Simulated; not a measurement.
# Br2Ti, a composed functional: a self-consistent calculation at fixed positions

Program: an electronic-structure code (development build), plane waves with its own PAW datasets. The cell is strained, with displaced atoms. It was generated, and needn't be a real material.

## Input

Lengths are in Å, energies in eV and positions fractional. Keys for the starting density, mixing and convergence are left out.

```yaml
crystal:
  lattice:
    - [3.700671, -0.043777, 0.034351]
    - [-1.888248, 3.240543, -0.031984]
    - [0.06145, -0.030589, 6.496597]
  atoms:
    - { symbol: Br, position: [0.320909, 0.644492, 0.249129] }
    - { symbol: Br, position: [0.631177, 0.307081, 0.752249] }
    - { symbol: Ti, position: [0.030475, 0.005664, 0.998874] }
kpoints:
  mp_grid: { grid: [6, 6, 3], shift: [0.0, 0.0, 0.0] }
magnetization:
  spin_polarized: false
scf:
  occupations: { method: fermi_dirac }
  lower_state_search: "off"
hamiltonian:
  pseudopotentials: { kind: paw }
  xc: { exchange: { slater: 0.25, rpw86: 0.75 }, correlation: pbesol }
basis:
  ecutwfc: 420
```

## Result

- Free energy: -8071.0333 eV per cell, -2690.3444 eV per atom (its zero depends on the PAW datasets)
- Energy extrapolated to zero smearing: -8070.9789 eV per cell
- Valence electrons: 26
- k-points at the start of the run: 56
- Spin: not polarised

Electrons near each atom are the smooth valence density's integral over a sphere (radii in Å: Br 1.40, Ti 1.40). The spheres may overlap, only waves up to 11 Å⁻¹ are summed, and the values aren't ionic charges.

| Atom | Electrons |
|---|---|
| Br 1 | 6.11 |
| Br 2 | 6.14 |
| Ti 3 | 10.78 |

Long-wave Fourier components of the smooth valence density, as its integral over the cell times exp(-iG·r), in electrons:

| h k l | d, Å | Re | Im |
|---|---|---|---|
| 0 0 1 | 6.496 | 10.6 | 0.07 |
| 0 0 2 | 3.248 | 1.20 | 0.17 |
| 1 -1 0 | 3.240 | 4.74 | -1.21 |
| 0 1 0 | 3.218 | 4.59 | -0.76 |
| 1 0 0 | 3.175 | 3.99 | -2.00 |
| 1 -1 1 | 2.924 | 11.9 | -1.10 |
| 0 1 -1 | 2.894 | 2.47 | -1.06 |
| 1 -1 -1 | 2.876 | 2.23 | -1.18 |
| 0 1 1 | 2.873 | 11.5 | 0.45 |
| 1 0 1 | 2.866 | 2.62 | -1.97 |
| 1 0 -1 | 2.840 | 10.9 | -0.76 |
| 1 -1 2 | 2.318 | 7.16 | -0.83 |
| 0 1 -2 | 2.296 | 6.99 | -0.09 |
| 1 0 2 | 2.284 | 7.08 | -0.82 |

This state isn't known to be the ground state.
